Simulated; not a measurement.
# O10U2C2, PBE +U: a self-consistent calculation at fixed positions

Program: an electronic-structure code (development build), plane waves with its own PAW datasets. The cell matches entry 1534362 of the Crystallography Open Database, at 1.000 times its volume per atom.

## Input

Lengths are in Å, energies in eV and positions fractional. Keys for the starting density, mixing and convergence are left out.

```yaml
crystal:
  lattice:
    - [4.845, 0.0, 0.0]
    - [0.0, 9.205, 0.0]
    - [0.0, 0.0, 4.296]
  atoms:
    - { symbol: O, position: [0.021, 0.25, 0.75] }
    - { symbol: O, position: [0.479, 0.25, 0.75] }
    - { symbol: O, position: [0.521, 0.75, 0.25] }
    - { symbol: O, position: [0.979, 0.75, 0.25] }
    - { symbol: O, position: [0.25, 0.96, 0.75] }
    - { symbol: O, position: [0.25, 0.54, 0.75] }
    - { symbol: O, position: [0.75, 0.04, 0.25] }
    - { symbol: O, position: [0.75, 0.46, 0.25] }
    - { symbol: U, position: [0.25, 0.75, 0.75] }
    - { symbol: U, position: [0.75, 0.25, 0.25] }
    - { symbol: O, position: [0.25, 0.25, 0.303] }
    - { symbol: O, position: [0.75, 0.75, 0.697] }
    - { symbol: C, position: [0.25, 0.25, 0.601] }
    - { symbol: C, position: [0.75, 0.75, 0.399] }
kpoints:
  mp_grid: { grid: [4, 2, 4], shift: [0.5, 0.0, 0.5] }
magnetization:
  spin_polarized: false
scf:
  occupations: { method: gaussian, width: 0.1358 }
hamiltonian:
  pseudopotentials: { kind: paw }
  xc: pbe
  hubbard:
    projectors: all-electron-ortho-atomic
    sites: [{ species: U, l: f, u_eff: 5.6 }]
basis:
  ecutwfc: 420
```

## Result

- Free energy: -34354.4139 eV per cell, -2453.8867 eV per atom (its zero depends on the PAW datasets)
- Energy extrapolated to zero smearing: -34354.4139 eV per cell
- Valence electrons: 96
- k-points at the start of the run: 8
- Spin: not polarised

Electrons near each atom are the smooth valence density's integral over a sphere (radii in Å: O 0.95, U 1.40, C 1.06). The spheres may overlap, only waves up to 11 Å⁻¹ are summed, and the values aren't ionic charges.

| Atom | Electrons |
|---|---|
| O 1 | 5.98 |
| O 2 | 5.98 |
| O 3 | 5.98 |
| O 4 | 5.98 |
| O 5 | 5.61 |
| O 6 | 5.61 |
| O 7 | 5.61 |
| O 8 | 5.61 |
| U 9 | 11.19 |
| U 10 | 11.19 |
| O 11 | 6.00 |
| O 12 | 6.00 |
| C 13 | 6.05 |
| C 14 | 6.05 |

Eigenvalues of the Hubbard occupation matrices (for one spin):

- U 9 5f: 0.01 0.01 0.01 0.08 0.22 0.23 0.60
- U 10 5f: 0.01 0.01 0.01 0.08 0.22 0.23 0.60

Long-wave Fourier components of the smooth valence density, as the integral over the cell of the density times exp(-iG·r), in electrons:

| h k l | d, Å | Re | Im |
|---|---|---|---|
| 0 2 0 | 4.603 | -36.1 | 0.00 |
| 0 0 1 | 4.296 | -7.78 | 0.00 |
| 1 1 0 | 4.287 | 3.15 | 0.00 |
| 1 -1 0 | 4.287 | -3.15 | 0.00 |
| 0 1 1 | 3.893 | -6.44 | 0.00 |
| 0 1 -1 | 3.893 | 6.44 | 0.00 |
| 1 0 1 | 3.214 | 26.5 | 0.00 |
| 1 0 -1 | 3.214 | -26.5 | 0.00 |
| 0 2 1 | 3.140 | 6.48 | 0.00 |
| 0 2 -1 | 3.140 | 6.48 | 0.00 |
| 1 1 1 | 3.035 | 6.06 | 0.00 |
| 1 1 -1 | 3.035 | 6.06 | 0.00 |
| 1 -1 1 | 3.035 | -6.06 | 0.00 |
| 1 -1 -1 | 3.035 | -6.06 | 0.00 |

This state isn't known to be the ground state.
